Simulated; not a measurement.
# I6Tl2Pb2, r2SCAN with spin-orbit coupling: a self-consistent calculation at fixed positions

Program: an electronic-structure code (development build), plane waves with its own PAW datasets. The cell is strained, with displaced atoms. It was generated, and needn't be a real material.

## Input

Lengths are in Å, energies in eV and positions fractional. Keys for the starting density, mixing and convergence are left out.

```yaml
crystal:
  lattice:
    - [4.668956, -0.054322, -0.028732]
    - [2.421892, -7.602494, 0.197106]
    - [0.07366, 0.336907, -11.86639]
  atoms:
    - { symbol: I, position: [0.932406, 0.138632, 0.735897] }
    - { symbol: I, position: [0.120415, 0.816921, 0.234212] }
    - { symbol: Tl, position: [0.23564, 0.502971, 0.750167] }
    - { symbol: Tl, position: [0.709169, 0.503018, 0.273602] }
    - { symbol: I, position: [0.644597, 0.656761, 0.970592] }
    - { symbol: I, position: [0.446593, 0.266344, 0.444929] }
    - { symbol: I, position: [0.36714, 0.280339, 0.061513] }
    - { symbol: I, position: [0.58097, 0.730194, 0.53637] }
    - { symbol: Pb, position: [0.00516, 0.95296, 0.009881] }
    - { symbol: Pb, position: [0.029749, 0.991123, 0.494711] }
kpoints:
  mp_grid: { grid: [4, 3, 2], shift: [0.5, 0.5, 0.5] }
magnetization:
  noncollinear: true
  spin_orbit: true
scf:
  occupations: { method: fermi_dirac }
hamiltonian:
  pseudopotentials: { kind: paw_fr }
  xc: r2scan
basis:
  ecutwfc: 500
```

## Result

- Free energy: -91728.2576 eV per cell, -9172.8258 eV per atom (its zero depends on the PAW datasets)
- Energy extrapolated to zero smearing: -91728.2576 eV per cell
- Valence electrons: 156
- k-points at the start of the run: 12
- Spin: spinor wavefunctions, with every site's spin moment under 0.01 μB

Electrons near each atom are the smooth valence density's integral over a sphere (radii in Å: I 1.40, Tl 1.40, Pb 1.40). The spheres may overlap, only waves up to 11 Å⁻¹ are summed, and the values aren't ionic charges.

| Atom | Electrons |
|---|---|
| I 1 | 15.09 |
| I 2 | 15.13 |
| Tl 3 | 11.10 |
| Tl 4 | 11.16 |
| I 5 | 15.08 |
| I 6 | 15.12 |
| I 7 | 15.07 |
| I 8 | 15.14 |
| Pb 9 | 11.84 |
| Pb 10 | 11.94 |

Long-wave Fourier components of the smooth valence density, as the integral over the cell of the density times exp(-iG·r), in electrons:

| h k l | d, Å | Re | Im |
|---|---|---|---|
| 0 0 1 | 11.852 | -1.73 | -6.14 |
| 0 1 0 | 7.565 | 2.45 | 4.50 |
| 0 1 -1 | 6.546 | -15.7 | 1.25 |
| 0 1 1 | 6.219 | 2.27 | 5.26 |
| 0 0 2 | 5.926 | 21.7 | -5.04 |
| 0 1 -2 | 4.798 | 11.9 | 11.1 |
| 0 1 2 | 4.542 | 15.4 | -3.01 |
| 1 1 0 | 4.490 | 25.2 | -0.47 |
| 1 0 0 | 4.431 | -1.03 | -3.31 |
| 1 1 -1 | 4.205 | -9.84 | 5.28 |
| 1 1 1 | 4.194 | 1.57 | 1.65 |
| 1 0 1 | 4.191 | 2.33 | 5.72 |
| 1 0 -1 | 4.111 | 11.4 | -9.89 |
| 0 0 3 | 3.950 | 2.83 | -11.2 |

This state isn't known to be the ground state.
